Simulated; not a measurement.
# CoCl2, PBEsol: a self-consistent calculation at fixed positions

Program: an electronic-structure code (development build), plane waves with its own PAW datasets. The cell is strained, with displaced atoms. It was generated, and needn't be a real material.

## Input

Lengths are in Å, energies in eV and positions fractional. Keys for the starting density, mixing and convergence are left out.

```yaml
crystal:
  lattice:
    - [1.775062, 3.010521, -0.057664]
    - [-1.807156, 3.029051, -0.010957]
    - [-1.87303, 0.950907, 5.795049]
  atoms:
    - { symbol: Co, position: [0.017182, 0.04737, 0.945466], spin: 3, spin_axis: [1.0, 0.0, 0.0] }
    - { symbol: Cl, position: [0.257352, 0.559571, 0.732069] }
    - { symbol: Cl, position: [0.824484, 0.539357, 0.231691] }
kpoints:
  mp_grid: { grid: [6, 6, 3], shift: [0.0, 0.5, 0.0] }
magnetization:
  noncollinear: true
  spin_orbit: false
  spin_spiral: { q: [0.0, 0.0, 0.0] }
scf:
  occupations: { method: fermi_dirac }
hamiltonian:
  pseudopotentials: { kind: paw }
  xc: pbesol
basis:
  ecutwfc: 420
```

## Result

- Free energy: -7215.8677 eV per cell, -2405.2892 eV per atom (its zero depends on the PAW datasets)
- Energy extrapolated to zero smearing: -7215.8026 eV per cell
- Valence electrons: 31
- k-points at the start of the run: 54
- Spin: spinor wavefunctions

Electrons near each atom are the smooth valence density's integral over a sphere (radii in Å: Co 1.39, Cl 1.28). The spheres may overlap, only waves up to 11 Å⁻¹ are summed, and the values aren't ionic charges. The spin moments are the program's own, under a smooth weight round each atom that overlaps its neighbours', so an atom can show some of a neighbour's spin and they needn't add up to the total. Each is in the spiral's frame at its atom.

| Atom | Electrons | Spin moment (x, y, z), μB |
|---|---|---|
| Co 1 | 16.13 | 2.41, 0.00, 0.00 |
| Cl 2 | 6.24 | 0.22, 0.00, 0.00 |
| Cl 3 | 6.13 | 0.20, 0.00, 0.00 |

Long-wave Fourier components of the smooth valence density, as its integral over the cell times exp(-iG·r), in electrons:

| h k l | d, Å | Re | Im |
|---|---|---|---|
| 0 0 1 | 5.780 | 14.5 | 5.08 |
| 0 1 1 | 3.053 | 12.1 | 0.67 |
| 1 0 0 | 3.001 | 13.7 | -1.70 |
| 1 1 0 | 2.986 | 10.5 | -4.34 |
| 1 0 -1 | 2.922 | 4.97 | -2.99 |
| 0 1 0 | 2.905 | 5.40 | -1.56 |
| 0 0 2 | 2.890 | 3.05 | 6.29 |
| 1 1 1 | 2.831 | 6.40 | 2.04 |
| 0 1 2 | 2.532 | 15.6 | 3.89 |
| 1 1 -1 | 2.505 | 12.1 | -10.8 |
| 1 0 1 | 2.464 | 15.6 | 1.94 |
| 1 0 -2 | 2.337 | 6.66 | -7.22 |
| 0 1 -1 | 2.296 | 8.71 | -6.43 |
| 1 1 2 | 2.252 | 10.6 | 2.76 |

This state isn't known to be the ground state.
